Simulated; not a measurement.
# Sn4Tb2Pd4, PBE +U: a self-consistent calculation at fixed positions

Program: an electronic-structure code (development build), plane waves with its own PAW datasets. The cell is a known structure type with other elements put in, at an estimated volume. It was generated, and needn't be a real material.

## Input

Lengths are in Å, energies in eV and positions fractional. Keys for the starting density, mixing and convergence are left out.

```yaml
crystal:
  lattice:
    - [4.38069542, 4.38069542, 0.0]
    - [-4.38069542, 4.38069542, 0.0]
    - [2.19034771, 2.19034771, -5.41202193]
  atoms:
    - { symbol: Sn, position: [0.375, 0.0, 0.25] }
    - { symbol: Sn, position: [0.875, 0.5, 0.25] }
    - { symbol: Sn, position: [0.125, 0.5, 0.75] }
    - { symbol: Sn, position: [0.625, 0.0, 0.75] }
    - { symbol: Tb, position: [0.0, 0.0, 0.0], spin: 6.0 }
    - { symbol: Tb, position: [0.5, 0.5, 0.0], spin: -6.0 }
    - { symbol: Pd, position: [0.0, 0.75, 0.5], spin: 1.0 }
    - { symbol: Pd, position: [0.5, 0.25, 0.5], spin: -1.0 }
    - { symbol: Pd, position: [0.0, 0.25, 0.5], spin: 1.0 }
    - { symbol: Pd, position: [0.5, 0.75, 0.5], spin: -1.0 }
kpoints:
  mp_grid: { grid: [4, 3, 4], shift: [0.0, 0.5, 0.5] }
magnetization:
  spin_polarized: true
scf:
  occupations: { method: fermi_dirac, width: 0.044 }
hamiltonian:
  pseudopotentials: { kind: paw }
  xc: pbe
  hubbard:
    projectors: all-electron-ortho-atomic
    sites: [{ species: Tb, l: f, u_eff: 5.12 }]
basis:
  ecutwfc: 420
```

## Result

- Free energy: -71880.9367 eV per cell, -7188.0937 eV per atom (its zero depends on the PAW datasets)
- Energy extrapolated to zero smearing: -71880.9217 eV per cell
- Valence electrons: 166
- k-points at the start of the run: 24 (the crystal's symmetry wasn't imposed)
- Spin: collinear
- Total spin moment of the cell: about 0.0 μB

Electrons near each atom are the smooth valence density's integral over a sphere (radii in Å: Sn 1.40, Tb 1.40, Pd 1.40). The spheres may overlap, only waves up to 11 Å⁻¹ are summed, and the values aren't ionic charges. The spin moments are the program's own, from other spheres that don't overlap.

| Atom | Electrons | Spin moment, μB |
|---|---|---|
| Sn 1 | 12.59 | 0.00 |
| Sn 2 | 12.59 | 0.00 |
| Sn 3 | 12.59 | 0.00 |
| Sn 4 | 12.59 | 0.00 |
| Tb 5 | 16.58 | 6.14 |
| Tb 6 | 16.58 | -6.14 |
| Pd 7 | 17.51 | 0.00 |
| Pd 8 | 17.51 | 0.00 |
| Pd 9 | 17.51 | 0.00 |
| Pd 10 | 17.51 | 0.00 |

Long-wave Fourier components of the smooth valence density, as its integral over the cell times exp(-iG·r), in electrons:

| h k l | d, Å | Re | Im |
|---|---|---|---|
| 0 0 1 | 5.412 | -31.1 | 0.00 |
| 1 1 0 | 4.061 | -0.90 | 0.00 |
| 1 1 1 | 4.061 | -0.90 | 0.00 |
| 1 -1 0 | 4.061 | -0.90 | 0.00 |
| 1 -1 1 | 4.061 | -0.90 | 0.00 |
| 0 2 0 | 3.098 | 8.94 | 0.00 |
| 2 0 1 | 3.098 | 8.94 | 0.00 |
| 1 1 2 | 2.785 | 43.0 | 0.00 |
| 1 1 -1 | 2.785 | 43.0 | 0.00 |
| 1 -1 2 | 2.785 | 43.0 | 0.00 |
| 1 -1 -1 | 2.785 | 43.0 | 0.00 |
| 0 0 2 | 2.706 | 33.9 | 0.00 |
| 0 2 1 | 2.688 | 63.2 | 0.00 |
| 0 2 -1 | 2.688 | 63.2 | 0.00 |

This state isn't known to be the ground state. An open f shell has many self-consistent states, and a run often ends in a higher one.
